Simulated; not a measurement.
# Sr2P8, PBE: a self-consistent calculation at fixed positions

Program: an electronic-structure code (development build), plane waves with its own PAW datasets. The cell is disordered. It was generated, and needn't be a real material.

## Input

Lengths are in Å, energies in eV and positions fractional. Keys for the starting density, mixing and convergence are left out.

```yaml
crystal:
  lattice:
    - [5.963679, -0.50369, 0.083385]
    - [0.434462, 5.861807, 0.029067]
    - [0.251027, 0.855756, 6.51235]
  atoms:
    - { symbol: Sr, position: [0.277238, 0.734345, 0.566872] }
    - { symbol: Sr, position: [0.000961, 0.323691, 0.160918] }
    - { symbol: P, position: [0.92877, 0.119768, 0.631632] }
    - { symbol: P, position: [0.147233, 0.859316, 0.009957] }
    - { symbol: P, position: [0.310219, 0.219279, 0.785465] }
    - { symbol: P, position: [0.820709, 0.707448, 0.825032] }
    - { symbol: P, position: [0.78102, 0.650928, 0.449043] }
    - { symbol: P, position: [0.665245, 0.915306, 0.128699] }
    - { symbol: P, position: [0.492597, 0.479915, 0.016381] }
    - { symbol: P, position: [0.486749, 0.299765, 0.39467] }
kpoints:
  mp_grid: { grid: [3, 3, 3], shift: [0.5, 0.5, 0.5] }
magnetization:
  spin_polarized: false
scf:
  occupations: { method: fermi_dirac }
  lower_state_search: "off"
hamiltonian:
  pseudopotentials: { kind: paw }
  xc: pbe
basis:
  ecutwfc: 420
```

## Result

- Free energy: -13133.4372 eV per cell, -1313.3437 eV per atom (its zero depends on the PAW datasets)
- Energy extrapolated to zero smearing: -13133.3602 eV per cell
- Valence electrons: 60
- k-points at the start of the run: 14
- Spin: not polarised

Electrons near each atom are the smooth valence density's integral over a sphere (radii in Å: Sr 1.40, P 1.39). The spheres may overlap, only waves up to 11 Å⁻¹ are summed, and the values aren't ionic charges.

| Atom | Electrons |
|---|---|
| Sr 1 | 8.04 |
| Sr 2 | 8.06 |
| P 3 | 4.10 |
| P 4 | 4.18 |
| P 5 | 4.25 |
| P 6 | 4.32 |
| P 7 | 4.22 |
| P 8 | 4.08 |
| P 9 | 4.22 |
| P 10 | 4.14 |

Long-wave Fourier components of the smooth valence density, as its integral over the cell times exp(-iG·r), in electrons:

| h k l | d, Å | Re | Im |
|---|---|---|---|
| 0 0 1 | 6.505 | 0.64 | -0.42 |
| 1 0 0 | 5.980 | 3.65 | -2.63 |
| 0 1 0 | 5.821 | -3.15 | 1.89 |
| 0 1 1 | 4.670 | -5.21 | -0.76 |
| 1 0 1 | 4.499 | 7.12 | 1.28 |
| 1 0 -1 | 4.311 | -1.89 | 3.03 |
| 1 -1 0 | 4.205 | 2.16 | 1.66 |
| 1 1 0 | 4.138 | 1.82 | -2.48 |
| 0 1 -1 | 4.068 | 5.70 | -6.84 |
| 1 1 1 | 3.713 | -7.04 | 1.97 |
| 1 -1 -1 | 3.649 | -0.62 | -1.42 |
| 1 -1 1 | 3.424 | 7.57 | 3.82 |
| 1 1 -1 | 3.306 | -2.13 | -4.17 |
| 0 0 2 | 3.252 | 4.02 | -7.26 |

This state isn't known to be the ground state.
